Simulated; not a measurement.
# Lu2Ir2Al, PBE: a self-consistent calculation at fixed positions

Program: an electronic-structure code (development build), plane waves with its own PAW datasets. The cell is a known structure type with other elements put in, then strained and with its atoms displaced. It was generated, and needn't be a real material.

## Input

Lengths are in Å, energies in eV and positions fractional. Keys for the starting density, mixing and convergence are left out.

```yaml
crystal:
  lattice:
    - [-0.057504, -0.013442, 4.02769]
    - [4.159582, -2.880115, 1.962877]
    - [4.182531, 2.828753, -2.083835]
  atoms:
    - { symbol: Lu, position: [0.517001, 0.694807, 0.689627] }
    - { symbol: Lu, position: [0.4481, 0.305716, 0.280335] }
    - { symbol: Ir, position: [0.805929, 0.68978, 0.338974] }
    - { symbol: Ir, position: [0.267323, 0.253539, 0.722365] }
    - { symbol: Al, position: [0.006927, 0.999363, 0.032124] }
kpoints:
  mp_grid: { grid: [6, 4, 4], shift: [0.5, 0.5, 0.5] }
magnetization:
  spin_polarized: false
scf:
  occupations: { method: fermi_dirac }
  lower_state_search: "off"
hamiltonian:
  pseudopotentials: { kind: paw }
  xc: pbe
basis:
  ecutwfc: 420
```

## Result

- Free energy: -53876.5399 eV per cell, -10775.3080 eV per atom (its zero depends on the PAW datasets)
- Energy extrapolated to zero smearing: -53876.4925 eV per cell
- Valence electrons: 87
- k-points at the start of the run: 48
- Spin: not polarised

Electrons near each atom are the smooth valence density's integral over a sphere (radii in Å: Lu 1.40, Ir 1.40, Al 1.40). The spheres may overlap, only waves up to 11 Å⁻¹ are summed, and the values aren't ionic charges.

| Atom | Electrons |
|---|---|
| Lu 1 | 23.09 |
| Lu 2 | 23.01 |
| Ir 3 | 16.32 |
| Ir 4 | 16.29 |
| Al 5 | 2.34 |

Long-wave Fourier components of the smooth valence density, as its integral over the cell times exp(-iG·r), in electrons:

| h k l | d, Å | Re | Im |
|---|---|---|---|
| 0 1 0 | 4.730 | -18.0 | -0.93 |
| 0 0 1 | 4.676 | -19.7 | 0.46 |
| 0 1 1 | 4.170 | -5.71 | -3.67 |
| 1 0 -1 | 3.667 | -3.59 | 1.34 |
| 1 1 0 | 3.586 | -17.3 | 1.72 |
| 1 1 -1 | 3.299 | -25.8 | 0.96 |
| 1 0 0 | 3.277 | -31.9 | -4.47 |
| 0 1 -1 | 2.848 | 18.6 | -8.98 |
| 1 -1 -1 | 2.616 | 20.3 | 0.55 |
| 1 0 -2 | 2.608 | 32.0 | -0.15 |
| 1 2 0 | 2.566 | 32.2 | 3.51 |
| 1 1 1 | 2.539 | 32.3 | 4.50 |
| 0 2 1 | 2.510 | 24.9 | 2.19 |
| 0 1 2 | 2.486 | 15.9 | 6.09 |

This state isn't known to be the ground state.
